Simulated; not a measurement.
# Ag12K4Se8, r2SCAN: a self-consistent calculation at fixed positions

Program: an electronic-structure code (development build), plane waves with its own PAW datasets. The cell is disordered. It was generated, and needn't be a real material.

## Input

Lengths are in Å, energies in eV and positions fractional. Keys for the starting density, mixing and convergence are left out.

```yaml
crystal:
  lattice:
    - [8.389067, -1.133564, 0.387818]
    - [-0.137362, 9.414194, 0.831929]
    - [1.110186, 0.076162, 7.377889]
  atoms:
    - { symbol: Ag, position: [0.429672, 0.030204, 0.340251] }
    - { symbol: Ag, position: [0.171995, 0.075853, 0.625975] }
    - { symbol: Ag, position: [0.805249, 0.523261, 0.702287] }
    - { symbol: Ag, position: [0.681712, 0.287712, 0.326739] }
    - { symbol: K, position: [0.587777, 0.069648, 0.690918] }
    - { symbol: K, position: [0.321376, 0.339813, 0.292639] }
    - { symbol: K, position: [0.288742, 0.623722, 0.96096] }
    - { symbol: K, position: [0.778867, 0.047368, 0.074686] }
    - { symbol: Ag, position: [0.977558, 0.369963, 0.031956] }
    - { symbol: Ag, position: [0.30396, 0.956644, 0.033807] }
    - { symbol: Ag, position: [0.258167, 0.240874, 0.9062] }
    - { symbol: Ag, position: [0.933017, 0.259292, 0.69712] }
    - { symbol: Se, position: [0.796411, 0.556541, 0.189578] }
    - { symbol: Se, position: [0.074561, 0.954103, 0.34193] }
    - { symbol: Se, position: [0.804166, 0.850141, 0.76912] }
    - { symbol: Se, position: [0.386159, 0.791682, 0.580044] }
    - { symbol: Se, position: [0.828877, 0.752272, 0.444724] }
    - { symbol: Se, position: [0.055965, 0.728838, 0.726887] }
    - { symbol: Se, position: [0.610546, 0.298216, 0.958332] }
    - { symbol: Se, position: [0.96625, 0.193175, 0.346869] }
    - { symbol: Ag, position: [0.517231, 0.657834, 0.298616] }
    - { symbol: Ag, position: [0.9938, 0.800323, 0.071603] }
    - { symbol: Ag, position: [0.163741, 0.676102, 0.379975] }
    - { symbol: Ag, position: [0.491851, 0.430001, 0.62438] }
kpoints:
  mp_grid: { grid: [3, 2, 3], shift: [0.0, 0.5, 0.5] }
magnetization:
  spin_polarized: false
scf:
  occupations: { method: fermi_dirac }
  lower_state_search: "off"
hamiltonian:
  pseudopotentials: { kind: paw }
  xc: r2scan
basis:
  ecutwfc: 500
```

## Result

- Free energy: -141239.7481 eV per cell, -5884.9895 eV per atom (its zero depends on the PAW datasets)
- Energy extrapolated to zero smearing: -141239.6118 eV per cell
- Valence electrons: 392
- k-points at the start of the run: 9
- Spin: not polarised

Electrons near each atom are the smooth valence density's integral over a sphere (radii in Å: Ag 1.40, K 1.40, Se 1.40). The spheres may overlap, only waves up to 11 Å⁻¹ are summed, and the values aren't ionic charges.

| Atom | Electrons |
|---|---|
| Ag 1 | 18.02 |
| Ag 2 | 17.95 |
| Ag 3 | 17.97 |
| Ag 4 | 18.05 |
| K 5 | 7.92 |
| K 6 | 7.90 |
| K 7 | 7.89 |
| K 8 | 7.92 |
| Ag 9 | 18.01 |
| Ag 10 | 18.00 |
| Ag 11 | 17.96 |
| Ag 12 | 17.96 |
| Se 13 | 15.01 |
| Se 14 | 15.04 |
| Se 15 | 14.99 |
| Se 16 | 14.98 |
| Se 17 | 14.96 |
| Se 18 | 15.03 |
| Se 19 | 14.92 |
| Se 20 | 15.04 |
| Ag 21 | 17.96 |
| Ag 22 | 18.08 |
| Ag 23 | 17.96 |
| Ag 24 | 17.93 |

Long-wave Fourier components of the smooth valence density, as its integral over the cell times exp(-iG·r), in electrons:

| h k l | d, Å | Re | Im |
|---|---|---|---|
| 0 1 0 | 9.279 | 5.28 | 0.74 |
| 1 0 0 | 8.203 | 34.4 | 1.13 |
| 0 0 1 | 7.265 | -20.9 | -10.8 |
| 1 -1 0 | 6.723 | -4.00 | -63.5 |
| 0 1 1 | 6.106 | 8.72 | -30.9 |
| 1 0 1 | 6.105 | 14.0 | 9.59 |
| 1 1 0 | 5.696 | 22.4 | -31.4 |
| 0 1 -1 | 5.399 | -18.0 | -16.9 |
| 1 -1 1 | 5.141 | -13.9 | 8.40 |
| 1 1 1 | 5.060 | -32.9 | -3.11 |
| 1 0 -1 | 4.952 | 16.3 | -11.8 |
| 1 -1 -1 | 4.751 | -9.40 | -23.3 |
| 0 2 0 | 4.640 | -47.4 | 6.36 |
| 1 -2 0 | 4.359 | -21.3 | -10.4 |

This state isn't known to be the ground state.
